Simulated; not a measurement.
# LaBi2O4I, a composed functional: a self-consistent calculation at fixed positions

Program: an electronic-structure code (development build), plane waves with its own PAW datasets. The cell is disordered. It was generated, and needn't be a real material.

## Input

Lengths are in Å, energies in eV and positions fractional. Keys for the starting density, mixing and convergence are left out.

```yaml
crystal:
  lattice:
    - [5.931783, -0.905675, 0.622237]
    - [-0.045742, 5.223495, -0.95555]
    - [0.603998, -0.166461, 5.121356]
  atoms:
    - { symbol: La, position: [0.476286, 0.655992, 0.90842] }
    - { symbol: Bi, position: [0.905646, 0.324907, 0.004717] }
    - { symbol: Bi, position: [0.829854, 0.848825, 0.353023] }
    - { symbol: O, position: [0.24648, 0.117029, 0.993128] }
    - { symbol: O, position: [0.527384, 0.266967, 0.373168] }
    - { symbol: O, position: [0.241248, 0.007255, 0.336933] }
    - { symbol: O, position: [0.757005, 0.285096, 0.586552] }
    - { symbol: I, position: [0.12731, 0.528023, 0.475847] }
kpoints:
  mp_grid: { grid: [3, 4, 4], shift: [0.0, 0.0, 0.5] }
magnetization:
  spin_polarized: false
scf:
  occupations: { method: fermi_dirac, width: 0.1225 }
  lower_state_search: "off"
hamiltonian:
  pseudopotentials: { kind: paw }
  xc:
    exchange: { pbe: { weight: 1.0, kappa: 1.116, mu: 0.1932 } }
    correlation: lyp
basis:
  ecutwfc: 420
```

## Result

- Free energy: -40652.0788 eV per cell, -5081.5098 eV per atom (its zero depends on the PAW datasets)
- Energy extrapolated to zero smearing: -40651.9492 eV per cell
- Valence electrons: 82
- k-points at the start of the run: 24
- Spin: not polarised

Electrons near each atom are the smooth valence density's integral over a sphere (radii in Å: La 1.40, Bi 1.40, O 0.95, I 1.40). The spheres may overlap, only waves up to 11 Å⁻¹ are summed, and the values aren't ionic charges.

| Atom | Electrons |
|---|---|
| La 1 | 8.09 |
| Bi 2 | 12.80 |
| Bi 3 | 12.82 |
| O 4 | 5.39 |
| O 5 | 5.34 |
| O 6 | 5.35 |
| O 7 | 5.50 |
| I 8 | 15.16 |

Long-wave Fourier components of the smooth valence density, as the integral over the cell of the density times exp(-iG·r), in electrons:

| h k l | d, Å | Re | Im |
|---|---|---|---|
| 1 0 0 | 5.829 | 13.4 | 1.32 |
| 0 1 0 | 5.144 | -8.43 | -7.06 |
| 0 0 1 | 4.949 | -8.79 | -13.0 |
| 1 0 1 | 4.192 | -4.38 | -4.37 |
| 1 -1 0 | 4.142 | -7.66 | 4.00 |
| 0 1 -1 | 3.937 | 0.80 | 1.15 |
| 1 -1 1 | 3.736 | -2.70 | -2.84 |
| 1 1 0 | 3.623 | -3.07 | -0.15 |
| 1 0 -1 | 3.458 | -3.75 | 4.89 |
| 0 1 1 | 3.284 | 6.46 | -14.0 |
| 1 1 -1 | 2.933 | -4.80 | -31.2 |
| 2 0 0 | 2.914 | -6.88 | 3.05 |
| 1 1 1 | 2.914 | 11.3 | -19.0 |
| 1 -1 -1 | 2.810 | 10.6 | 8.66 |

This state isn't known to be the ground state.
